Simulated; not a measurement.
# Lu2Si2Au2, PBE: a self-consistent calculation at fixed positions

Program: an electronic-structure code (development build), plane waves with its own PAW datasets. The cell matches entry 1510227 of the Crystallography Open Database, at 1.025 times its volume per atom.

## Input

Lengths are in Å, energies in eV and positions fractional. Keys for the starting density, mixing and convergence are left out.

```yaml
crystal:
  lattice:
    - [2.150976, 3.725599, 0.0]
    - [-2.150976, 3.725599, 0.0]
    - [0.0, 0.0, 7.209574]
  atoms:
    - { symbol: Lu, position: [0.0, 0.0, 0.0] }
    - { symbol: Lu, position: [0.0, 0.0, 0.5] }
    - { symbol: Si, position: [0.3333, 0.3334, 0.295] }
    - { symbol: Si, position: [0.3334, 0.3333, 0.705] }
    - { symbol: Au, position: [0.6667, 0.6666, 0.222] }
    - { symbol: Au, position: [0.6666, 0.6667, 0.778] }
kpoints:
  mp_grid: { grid: [5, 5, 3], shift: [0.0, 0.0, 0.0] }
magnetization:
  spin_polarized: false
scf:
  occupations: { method: fermi_dirac }
  lower_state_search: "off"
hamiltonian:
  pseudopotentials: { kind: paw }
  xc: pbe
basis:
  ecutwfc: 420
```

## Result

- Free energy: -57039.6871 eV per cell, -9506.6145 eV per atom (its zero depends on the PAW datasets)
- Energy extrapolated to zero smearing: -57039.6625 eV per cell
- Valence electrons: 96
- k-points at the start of the run: 24
- Spin: not polarised

Electrons near each atom are the smooth valence density's integral over a sphere (radii in Å: Lu 1.40, Si 1.40, Au 1.40). The spheres may overlap, only waves up to 11 Å⁻¹ are summed, and the values aren't ionic charges.

| Atom | Electrons |
|---|---|
| Lu 1 | 22.85 |
| Lu 2 | 22.94 |
| Si 3 | 3.48 |
| Si 4 | 3.48 |
| Au 5 | 18.06 |
| Au 6 | 18.06 |

Long-wave Fourier components of the smooth valence density, as the integral over the cell of the density times exp(-iG·r), in electrons:

| h k l | d, Å | Re | Im |
|---|---|---|---|
| 0 0 1 | 7.210 | 4.25 | 0.00 |
| 0 1 0 | 3.726 | 22.8 | 20.8 |
| 1 0 0 | 3.726 | 22.8 | 20.8 |
| 1 1 0 | 3.726 | 22.8 | -20.8 |
| 0 0 2 | 3.605 | 9.81 | 0.00 |
| 0 1 1 | 3.310 | -1.84 | 4.57 |
| 0 1 -1 | 3.310 | -1.83 | 4.55 |
| 1 0 1 | 3.310 | -1.83 | 4.55 |
| 1 0 -1 | 3.310 | -1.84 | 4.57 |
| 1 1 1 | 3.310 | -1.84 | -4.56 |
| 1 1 -1 | 3.310 | -1.84 | -4.56 |
| 0 1 2 | 2.591 | 41.1 | -15.4 |
| 0 1 -2 | 2.591 | 41.1 | -15.4 |
| 1 0 2 | 2.591 | 41.1 | -15.4 |

This state isn't known to be the ground state.
